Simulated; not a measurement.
# Cr2V4O8, PBE +U: a self-consistent calculation at fixed positions

Program: an electronic-structure code (development build), plane waves with its own PAW datasets. The cell is a known structure type with other elements put in, at an estimated volume. It was generated, and needn't be a real material.

## Input

Lengths are in Å, energies in eV and positions fractional. Keys for the starting density, mixing and convergence are left out.

```yaml
crystal:
  lattice:
    - [0.0, 4.04263446, 4.04263446]
    - [4.04263446, 0.0, 4.04263446]
    - [4.04263446, 4.04263446, 0.0]
  atoms:
    - { symbol: Cr, position: [0.0, 0.0, 0.0], spin: 2.1 }
    - { symbol: Cr, position: [0.25, 0.25, 0.25], spin: 2.1 }
    - { symbol: V, position: [0.625, 0.625, 0.625], spin: 1.4 }
    - { symbol: V, position: [0.125, 0.625, 0.625], spin: 1.4 }
    - { symbol: V, position: [0.625, 0.625, 0.125], spin: 1.4 }
    - { symbol: V, position: [0.625, 0.125, 0.625], spin: 1.4 }
    - { symbol: O, position: [0.376, 0.376, 0.376] }
    - { symbol: O, position: [0.378, 0.874, 0.874] }
    - { symbol: O, position: [0.376, 0.376, 0.872] }
    - { symbol: O, position: [0.874, 0.378, 0.874] }
    - { symbol: O, position: [0.872, 0.376, 0.376] }
    - { symbol: O, position: [0.874, 0.874, 0.874] }
    - { symbol: O, position: [0.376, 0.872, 0.376] }
    - { symbol: O, position: [0.874, 0.874, 0.378] }
  symmetry: { detect: false, time_reversal: true }
kpoints:
  mp_grid: { grid: [4, 4, 4], shift: [0.0, 0.0, 0.0] }
magnetization:
  spin_polarized: true
scf:
  occupations: { method: fermi_dirac }
hamiltonian:
  pseudopotentials: { kind: paw }
  xc: pbe
  hubbard:
    projectors: atomic
    sites:
      - { species: Cr, l: d, u_eff: 3.69 }
      - { species: V, l: d, u_eff: 1.4 }
basis:
  ecutwfc: 420
```

## Result

- Free energy: -22938.5395 eV per cell, -1638.4671 eV per atom (its zero depends on the PAW datasets)
- Energy extrapolated to zero smearing: -22938.4509 eV per cell
- Valence electrons: 128
- k-points at the start of the run: 36
- Spin: collinear
- Total spin moment of the cell: about 5.6 μB

Electrons near each atom are the smooth valence density's integral over a sphere (radii in Å: Cr 1.40, V 1.40, O 0.95). The spheres may overlap, only waves up to 11 Å⁻¹ are summed, and the values aren't ionic charges. The spin moments are the program's own, from other spheres that don't overlap.

| Atom | Electrons | Spin moment, μB |
|---|---|---|
| Cr 1 | 15.37 | 2.09 |
| Cr 2 | 15.37 | 2.09 |
| V 3 | 13.04 | 1.65 |
| V 4 | 13.07 | -1.58 |
| V 5 | 13.04 | 1.65 |
| V 6 | 13.07 | -1.58 |
| O 7 | 5.88 | -0.02 |
| O 8 | 5.87 | -0.05 |
| O 9 | 5.88 | -0.02 |
| O 10 | 5.87 | -0.05 |
| O 11 | 5.87 | -0.05 |
| O 12 | 5.88 | -0.02 |
| O 13 | 5.87 | -0.05 |
| O 14 | 5.88 | -0.02 |

Long-wave Fourier components of the smooth valence density, as its integral over the cell times exp(-iG·r), in electrons:

| h k l | d, Å | Re | Im |
|---|---|---|---|
| 0 0 1 | 4.668 | -3.67 | 3.67 |
| 0 1 0 | 4.668 | -3.66 | 3.66 |
| 1 0 0 | 4.668 | -3.66 | 3.66 |
| 1 1 1 | 4.668 | -3.67 | -3.67 |
| 1 1 0 | 4.043 | 0.00 | 0.07 |
| 1 2 1 | 2.859 | 18.1 | 0.00 |
| 2 1 1 | 2.859 | 18.1 | 0.00 |
| 0 1 -1 | 2.859 | 18.1 | 0.00 |
| 1 0 -1 | 2.859 | 18.1 | 0.00 |
| 1 1 2 | 2.859 | 18.1 | 0.00 |
| 1 -1 0 | 2.859 | 18.0 | 0.00 |
| 0 1 2 | 2.438 | 18.0 | 18.0 |
| 0 2 1 | 2.438 | 18.1 | 18.1 |
| 1 0 2 | 2.438 | 18.0 | 18.0 |

This state isn't known to be the ground state.
